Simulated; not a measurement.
# Ge2Hf2O8, a composed functional: a self-consistent calculation at fixed positions

Program: an electronic-structure code (development build), plane waves with its own PAW datasets. The cell matches entry 1001684 of the Crystallography Open Database, at 0.995 times its volume per atom.

## Input

Lengths are in Å, energies in eV and positions fractional. Keys for the starting density, mixing and convergence are left out.

```yaml
crystal:
  lattice:
    - [0.0, 4.853694, 0.0]
    - [4.853694, 0.0, 0.0]
    - [2.426847, 2.426847, -5.239534]
  atoms:
    - { symbol: Ge, position: [0.0, 0.0, 0.0] }
    - { symbol: Ge, position: [0.75, 0.25, 0.5] }
    - { symbol: Hf, position: [0.5, 0.5, 0.0] }
    - { symbol: Hf, position: [0.25, 0.75, 0.5] }
    - { symbol: O, position: [0.257, 0.3509, 0.8338] }
    - { symbol: O, position: [0.1009, 0.1592, 0.3338] }
    - { symbol: O, position: [0.9092, 0.8153, 0.8338] }
    - { symbol: O, position: [0.5653, 0.507, 0.3338] }
    - { symbol: O, position: [0.493, 0.8991, 0.6662] }
    - { symbol: O, position: [0.6491, 0.0908, 0.1662] }
    - { symbol: O, position: [0.8408, 0.4347, 0.6662] }
    - { symbol: O, position: [0.1847, 0.743, 0.1662] }
kpoints:
  mp_grid: { grid: [4, 4, 4], shift: [0.0, 0.0, 0.0] }
magnetization:
  spin_polarized: false
scf:
  occupations: { method: methfessel_paxton, width: 0.0488 }
  lower_state_search: "off"
hamiltonian:
  pseudopotentials: { kind: paw }
  xc:
    exchange: { pbe: { weight: 1.0, kappa: 0.607, mu: 0.1228 } }
    correlation: pbesol
basis:
  ecutwfc: 420
```

## Result

- Free energy: -44187.6266 eV per cell, -3682.3022 eV per atom (its zero depends on the PAW datasets)
- Energy extrapolated to zero smearing: -44187.6266 eV per cell
- Valence electrons: 128
- k-points at the start of the run: 14
- Spin: not polarised

Electrons near each atom are the smooth valence density's integral over a sphere (radii in Å: Ge 1.40, Hf 1.40, O 0.95). The spheres may overlap, only waves up to 11 Å⁻¹ are summed, and the values aren't ionic charges.

| Atom | Electrons |
|---|---|
| Ge 1 | 14.77 |
| Ge 2 | 14.77 |
| Hf 3 | 24.23 |
| Hf 4 | 24.23 |
| O 5 | 5.80 |
| O 6 | 5.80 |
| O 7 | 5.80 |
| O 8 | 5.80 |
| O 9 | 5.80 |
| O 10 | 5.80 |
| O 11 | 5.80 |
| O 12 | 5.80 |

Long-wave Fourier components of the smooth valence density, as its integral over the cell times exp(-iG·r), in electrons:

| h k l | d, Å | Re | Im |
|---|---|---|---|
| 0 1 0 | 4.404 | -9.49 | 9.49 |
| 0 1 1 | 4.404 | -9.49 | -9.49 |
| 1 0 0 | 4.404 | -9.49 | -9.49 |
| 1 0 1 | 4.404 | -9.49 | 9.49 |
| 1 1 0 | 2.871 | 51.2 | 0.00 |
| 1 1 2 | 2.871 | 51.2 | 0.00 |
| 1 -1 1 | 2.871 | 51.2 | 0.00 |
| 1 -1 -1 | 2.871 | 51.2 | 0.00 |
| 0 1 2 | 2.835 | -2.53 | 2.53 |
| 0 1 -1 | 2.835 | -2.53 | -2.53 |
| 1 0 2 | 2.835 | -2.53 | -2.53 |
| 1 0 -1 | 2.835 | -2.53 | 2.53 |
| 0 0 2 | 2.620 | 33.1 | 0.00 |
| 0 2 1 | 2.427 | 22.7 | 0.00 |

This state isn't known to be the ground state.
